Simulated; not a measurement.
# Ga2Na2Sn4Sc4, PBE: a self-consistent calculation at fixed positions

Program: an electronic-structure code (development build), plane waves with its own PAW datasets. The cell is a known structure type with other elements put in, then strained and with its atoms displaced. It was generated, and needn't be a real material.

## Input

Lengths are in Å, energies in eV and positions fractional. Keys for the starting density, mixing and convergence are left out.

```yaml
crystal:
  lattice:
    - [0.189141, -0.294144, 6.190671]
    - [6.127569, 0.050581, 0.193731]
    - [3.024838, 7.027838, -3.329791]
  atoms:
    - { symbol: Ga, position: [0.761651, 0.490807, 0.016431] }
    - { symbol: Ga, position: [0.210885, 0.484061, 0.983877] }
    - { symbol: Na, position: [0.240338, 0.980913, 0.007081] }
    - { symbol: Na, position: [0.728112, 0.994943, 0.978563] }
    - { symbol: Sn, position: [0.609549, 0.568123, 0.207103] }
    - { symbol: Sn, position: [0.401321, 0.397723, 0.808051] }
    - { symbol: Sn, position: [0.860869, 0.813121, 0.792155] }
    - { symbol: Sn, position: [0.075884, 0.229652, 0.153567] }
    - { symbol: Sc, position: [0.830329, 0.420374, 0.649319] }
    - { symbol: Sc, position: [0.1751, 0.588489, 0.333383] }
    - { symbol: Sc, position: [0.698701, 0.068115, 0.35206] }
    - { symbol: Sc, position: [0.316508, 0.959222, 0.661545] }
kpoints:
  mp_grid: { grid: [4, 3, 3], shift: [0.5, 0.5, 0.5] }
magnetization:
  spin_polarized: false
scf:
  occupations: { method: fermi_dirac }
  lower_state_search: "off"
hamiltonian:
  pseudopotentials: { kind: paw }
  xc: pbe
basis:
  ecutwfc: 420
```

## Result

- Free energy: -43171.2979 eV per cell, -3597.6082 eV per atom (its zero depends on the PAW datasets)
- Energy extrapolated to zero smearing: -43171.1435 eV per cell
- Valence electrons: 144
- k-points at the start of the run: 18
- Spin: not polarised

Electrons near each atom are the smooth valence density's integral over a sphere (radii in Å: Ga 1.40, Na 1.40, Sn 1.40, Sc 1.40). The spheres may overlap, only waves up to 11 Å⁻¹ are summed, and the values aren't ionic charges.

| Atom | Electrons |
|---|---|
| Ga 1 | 13.23 |
| Ga 2 | 12.90 |
| Na 3 | 8.70 |
| Na 4 | 8.78 |
| Sn 5 | 12.62 |
| Sn 6 | 12.59 |
| Sn 7 | 12.64 |
| Sn 8 | 13.09 |
| Sc 9 | 9.37 |
| Sc 10 | 9.35 |
| Sc 11 | 9.39 |
| Sc 12 | 9.34 |

Long-wave Fourier components of the smooth valence density, as its integral over the cell times exp(-iG·r), in electrons:

| h k l | d, Å | Re | Im |
|---|---|---|---|
| 0 0 1 | 6.831 | 36.9 | 2.03 |
| 1 0 -1 | 5.830 | 2.28 | -0.11 |
| 0 1 1 | 5.628 | -18.1 | 2.15 |
| 0 1 0 | 5.541 | -19.5 | -4.61 |
| 1 0 0 | 5.423 | 4.28 | 4.65 |
| 1 1 0 | 4.485 | -4.21 | -0.56 |
| 1 -1 -1 | 4.210 | 0.39 | -1.82 |
| 1 1 -1 | 3.848 | 7.38 | 3.34 |
| 1 0 -2 | 3.843 | 6.32 | 2.82 |
| 1 -1 -2 | 3.719 | -4.30 | 1.24 |
| 0 1 2 | 3.690 | -5.49 | -2.57 |
| 1 1 1 | 3.658 | -16.1 | -8.11 |
| 0 1 -1 | 3.617 | -4.87 | -8.89 |
| 1 0 1 | 3.504 | 4.93 | -3.71 |

This state isn't known to be the ground state.
